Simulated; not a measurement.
# F6Ag2Cs2, r2SCAN: a self-consistent calculation at fixed positions

Program: an electronic-structure code (development build), plane waves with its own PAW datasets. The cell is a crystal's, with a point defect. It was generated, and needn't be a real material.

## Input

Lengths are in Å, energies in eV and positions fractional. Keys for the starting density, mixing and convergence are left out.

```yaml
crystal:
  lattice:
    - [-3.412181, 3.23756, 4.406195]
    - [3.181075, -3.250646, 4.240147]
    - [3.390563, 3.229028, -4.416161]
  atoms:
    - { symbol: F, position: [0.717566, 0.222901, 0.958382] }
    - { symbol: Ag, position: [0.241328, 0.271673, 0.512063] }
    - { symbol: F, position: [0.256808, 0.773964, 0.036807] }
    - { symbol: F, position: [0.765606, 0.743622, 0.509709] }
    - { symbol: Ag, position: [0.491665, 0.984113, 0.487393] }
    - { symbol: F, position: [0.004834, 0.506225, 0.494621] }
    - { symbol: Cs, position: [0.250175, 0.243037, 0.991229] }
    - { symbol: Cs, position: [0.751375, 0.752007, 0.008491] }
    - { symbol: F, position: [0.737258, 0.244693, 0.497749] }
    - { symbol: F, position: [0.241534, 0.749115, 0.48682] }
kpoints:
  mp_grid: { grid: [4, 4, 4], shift: [0.0, 0.0, 0.5] }
magnetization:
  spin_polarized: true
scf:
  occupations: { method: fermi_dirac }
hamiltonian:
  pseudopotentials: { kind: paw }
  xc: r2scan
total_charge: 1
basis:
  ecutwfc: 500
```

## Result

- Free energy: -31440.8773 eV per cell, -3144.0877 eV per atom (its zero depends on the PAW datasets)
- Energy extrapolated to zero smearing: -31440.8480 eV per cell
- Valence electrons: 97
- k-points at the start of the run: 32
- Spin: collinear
- Total spin moment of the cell: about 1.0 μB

Electrons near each atom are the smooth valence density's integral over a sphere (radii in Å: F 0.96, Ag 1.40, Cs 1.40). The spheres may overlap, only waves up to 11 Å⁻¹ are summed, and the values aren't ionic charges. The spin moments are the program's own, from other spheres that don't overlap.

| Atom | Electrons | Spin moment, μB |
|---|---|---|
| F 1 | 6.58 | -0.01 |
| Ag 2 | 17.85 | 0.06 |
| F 3 | 6.60 | -0.03 |
| F 4 | 6.50 | 0.48 |
| Ag 5 | 17.94 | -0.05 |
| F 6 | 6.46 | 0.46 |
| Cs 7 | 6.65 | 0.00 |
| Cs 8 | 6.65 | 0.00 |
| F 9 | 6.57 | -0.02 |
| F 10 | 6.57 | 0.08 |

Long-wave Fourier components of the smooth valence density, as its integral over the cell times exp(-iG·r), in electrons:

| h k l | d, Å | Re | Im |
|---|---|---|---|
| 1 0 -1 | 5.366 | 8.98 | 9.71 |
| 0 1 -1 | 5.185 | -10.0 | 8.89 |
| 1 0 0 | 5.168 | -9.78 | -10.8 |
| 0 1 0 | 5.097 | 9.61 | -7.64 |
| 1 -1 0 | 4.622 | -14.9 | 0.90 |
| 0 0 1 | 4.591 | -33.1 | -0.27 |
| 1 1 -1 | 4.319 | 32.5 | 0.78 |
| 1 -1 -1 | 3.282 | 7.50 | -5.56 |
| 1 -1 1 | 3.233 | 6.89 | 0.36 |
| 2 0 -1 | 3.213 | -6.67 | 1.14 |
| 1 1 -2 | 3.210 | -21.8 | 0.04 |
| 0 2 -1 | 3.102 | -6.24 | -2.89 |
| 1 1 0 | 3.085 | -21.0 | 1.66 |
| 2 -1 -1 | 2.819 | -13.8 | 6.52 |

This state isn't known to be the ground state.
